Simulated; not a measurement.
# Ge2Au2Sr, r2SCANh: a self-consistent calculation at fixed positions

Program: an electronic-structure code (development build), plane waves with its own PAW datasets. The cell is a known structure type with other elements put in, then strained and with its atoms displaced. It was generated, and needn't be a real material.

## Input

Lengths are in Å, energies in eV and positions fractional. Keys for the starting density, mixing and convergence are left out.

```yaml
crystal:
  lattice:
    - [-0.004543, 4.351542, 0.004025]
    - [4.35787, -0.004543, 0.005795]
    - [2.169599, 2.168593, -5.317808]
  atoms:
    - { symbol: Ge, position: [0.427347, 0.388025, 0.182389] }
    - { symbol: Ge, position: [0.634427, 0.630746, 0.754837] }
    - { symbol: Au, position: [0.69605, 0.249708, 0.467945] }
    - { symbol: Au, position: [0.282069, 0.719198, 0.492062] }
    - { symbol: Sr, position: [0.963259, 0.992118, 0.993137] }
kpoints:
  mp_grid: { grid: [3, 3, 2], shift: [0, 0, 0] }
magnetization:
  spin_polarized: false
scf:
  occupations: { method: fermi_dirac, width: 0.039 }
hamiltonian:
  pseudopotentials: { kind: paw }
  xc: r2scanh
basis:
  ecutwfc: 500
```

## Result

The hybrid ran on the mesh above. Its free energy and density were then corrected to a 5×5×4 mesh, by adding the change that an r2SCAN run showed between the two meshes.

- Free energy: -38486.2821 eV per cell, -7697.2564 eV per atom (its zero depends on the PAW datasets)
- Valence electrons: 76
- k-points at the start of the run: 10
- Spin: not polarised

Electrons near each atom are the smooth valence density's integral over a sphere (radii in Å: Ge 1.40, Au 1.40, Sr 1.40). The spheres may overlap, only waves up to 11 Å⁻¹ are summed, and the values aren't ionic charges.

| Atom | Electrons |
|---|---|
| Ge 1 | 13.31 |
| Ge 2 | 13.24 |
| Au 3 | 18.07 |
| Au 4 | 18.00 |
| Sr 5 | 8.10 |

Long-wave Fourier components of the smooth valence density, as the integral over the cell of the density times exp(-iG·r), in electrons:

| h k l | d, Å | Re | Im |
|---|---|---|---|
| 0 0 1 | 5.323 | -19.1 | -2.64 |
| 0 1 0 | 4.037 | -12.7 | 0.98 |
| 1 0 0 | 4.031 | -19.1 | 4.30 |
| 0 1 1 | 4.029 | -11.8 | -1.88 |
| 1 0 1 | 4.025 | -1.67 | 3.52 |
| 1 -1 0 | 3.083 | 1.56 | -1.13 |
| 1 1 1 | 3.076 | 1.73 | -6.32 |
| 0 1 -1 | 2.755 | 16.9 | -2.43 |
| 1 0 -1 | 2.752 | 15.1 | -2.31 |
| 0 1 2 | 2.748 | 11.2 | 3.05 |
| 1 0 2 | 2.748 | 3.48 | 0.12 |
| 1 -1 1 | 2.668 | 24.8 | 2.84 |
| 1 1 0 | 2.667 | 26.8 | 3.80 |
| 1 -1 -1 | 2.667 | 29.4 | -4.51 |

This state isn't known to be the ground state.
